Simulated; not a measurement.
# BrH3Ba2, r2SCAN: a self-consistent calculation at fixed positions

Program: an electronic-structure code (development build), plane waves with its own PAW datasets. The cell matches entry 7222777 of the Crystallography Open Database, at 1.020 times its volume per atom.

## Input

Lengths are in Å, energies in eV and positions fractional. Keys for the starting density, mixing and convergence are left out.

```yaml
crystal:
  lattice:
    - [2.239735, 3.879334, 0.0]
    - [-2.239735, 3.879334, 0.0]
    - [0.0, 0.0, 7.59613]
  atoms:
    - { symbol: Br, position: [0.0, 0.0, 0.5] }
    - { symbol: H, position: [0.3333, 0.3334, 0.1455] }
    - { symbol: H, position: [0.6667, 0.6666, 0.8545] }
    - { symbol: H, position: [0.0, 0.0, 0.0] }
    - { symbol: Ba, position: [0.3333, 0.3334, 0.80057] }
    - { symbol: Ba, position: [0.6667, 0.6666, 0.19943] }
kpoints:
  mp_grid: { grid: [5, 5, 3], shift: [0.0, 0.0, 0.0] }
magnetization:
  spin_polarized: false
scf:
  occupations: { method: fermi_dirac }
  lower_state_search: "off"
hamiltonian:
  pseudopotentials: { kind: paw }
  xc: r2scan
basis:
  ecutwfc: 500
```

## Result

- Free energy: -14776.5797 eV per cell, -2462.7633 eV per atom (its zero depends on the PAW datasets)
- Energy extrapolated to zero smearing: -14776.5797 eV per cell
- Valence electrons: 30
- k-points at the start of the run: 24
- Spin: not polarised

Electrons near each atom are the smooth valence density's integral over a sphere (radii in Å: Br 1.40, H 0.66, Ba 1.40). The spheres may overlap, only waves up to 11 Å⁻¹ are summed, and the values aren't ionic charges.

| Atom | Electrons |
|---|---|
| Br 1 | 6.13 |
| H 2 | 0.66 |
| H 3 | 0.66 |
| H 4 | 0.60 |
| Ba 5 | 7.34 |
| Ba 6 | 7.34 |

Long-wave Fourier components of the smooth valence density, as its integral over the cell times exp(-iG·r), in electrons:

| h k l | d, Å | Re | Im |
|---|---|---|---|
| 0 0 1 | 7.596 | 1.30 | 0.00 |
| 0 1 0 | 3.879 | -0.81 | 0.00 |
| 1 0 0 | 3.879 | -0.81 | 0.00 |
| 1 1 0 | 3.879 | -0.81 | 0.00 |
| 0 0 2 | 3.798 | -3.33 | 0.00 |
| 0 1 1 | 3.455 | 1.15 | 0.00 |
| 0 1 -1 | 3.455 | -10.4 | 0.00 |
| 1 0 1 | 3.455 | 1.15 | 0.00 |
| 1 0 -1 | 3.455 | -10.4 | 0.00 |
| 1 1 1 | 3.455 | -10.4 | 0.00 |
| 1 1 -1 | 3.455 | 1.15 | 0.00 |
| 0 1 2 | 2.714 | 7.13 | 0.00 |
| 0 1 -2 | 2.714 | 4.00 | 0.00 |
| 1 0 2 | 2.714 | 7.12 | 0.00 |

This state isn't known to be the ground state.
